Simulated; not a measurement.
# MnCr2S4, r2SCAN: a self-consistent calculation at fixed positions

Program: an electronic-structure code (development build), plane waves with its own PAW datasets. The cell is a known structure type with other elements put in, at an estimated volume. It was generated, and needn't be a real material.

## Input

Lengths are in Å, energies in eV and positions fractional. Keys for the starting density, mixing and convergence are left out.

```yaml
crystal:
  lattice:
    - [0.0, 3.47174285, 0.0]
    - [6.02986943, 0.0, 0.0]
    - [-2.91131998, 1.73587143, -5.65331672]
  atoms:
    - { symbol: Mn, position: [0.5, 0.5, 0.0] }
    - { symbol: Cr, position: [0.242, 0.7673, 0.516] }
    - { symbol: Cr, position: [0.758, 0.2327, 0.484] }
    - { symbol: S, position: [0.87, 0.478, 0.26] }
    - { symbol: S, position: [0.13, 0.522, 0.74] }
    - { symbol: S, position: [0.381, 0.942, 0.238] }
    - { symbol: S, position: [0.619, 0.058, 0.762] }
kpoints:
  mp_grid: { grid: [5, 4, 3], shift: [0.0, 0.0, 0.0] }
magnetization:
  spin_polarized: false
scf:
  occupations: { method: fermi_dirac }
  lower_state_search: "off"
hamiltonian:
  pseudopotentials: { kind: paw }
  xc: r2scan
basis:
  ecutwfc: 500
```

## Result

- Free energy: -14294.4811 eV per cell, -2042.0687 eV per atom (its zero depends on the PAW datasets)
- Energy extrapolated to zero smearing: -14294.2909 eV per cell
- Valence electrons: 67
- k-points at the start of the run: 31
- Spin: not polarised

Electrons near each atom are the smooth valence density's integral over a sphere (radii in Å: Mn 1.40, Cr 1.40, S 1.32). The spheres may overlap, only waves up to 11 Å⁻¹ are summed, and the values aren't ionic charges.

| Atom | Electrons |
|---|---|
| Mn 1 | 14.57 |
| Cr 2 | 13.29 |
| Cr 3 | 13.29 |
| S 4 | 5.44 |
| S 5 | 5.44 |
| S 6 | 5.37 |
| S 7 | 5.37 |

Long-wave Fourier components of the smooth valence density, as the integral over the cell of the density times exp(-iG·r), in electrons:

| h k l | d, Å | Re | Im |
|---|---|---|---|
| 0 0 1 | 5.653 | -10.9 | 0.00 |
| 0 1 0 | 5.361 | -10.9 | 0.00 |
| 0 1 -1 | 5.280 | -14.0 | 0.00 |
| 1 0 0 | 3.319 | -10.3 | 0.00 |
| 1 0 1 | 3.319 | -10.3 | 0.00 |
| 0 1 1 | 3.223 | -12.8 | 0.00 |
| 0 1 -2 | 3.170 | -12.5 | 0.00 |
| 0 2 -1 | 3.014 | 24.0 | 0.00 |
| 1 1 0 | 3.009 | 23.7 | 0.00 |
| 1 -1 1 | 3.009 | 23.7 | 0.00 |
| 0 0 2 | 2.827 | 18.3 | 0.00 |
| 0 2 0 | 2.680 | -0.08 | 0.00 |
| 1 1 1 | 2.666 | -14.3 | 0.00 |
| 1 -1 0 | 2.666 | -14.3 | 0.00 |

This state isn't known to be the ground state. Spin polarisation was switched off, and a magnetic state may lie much lower.
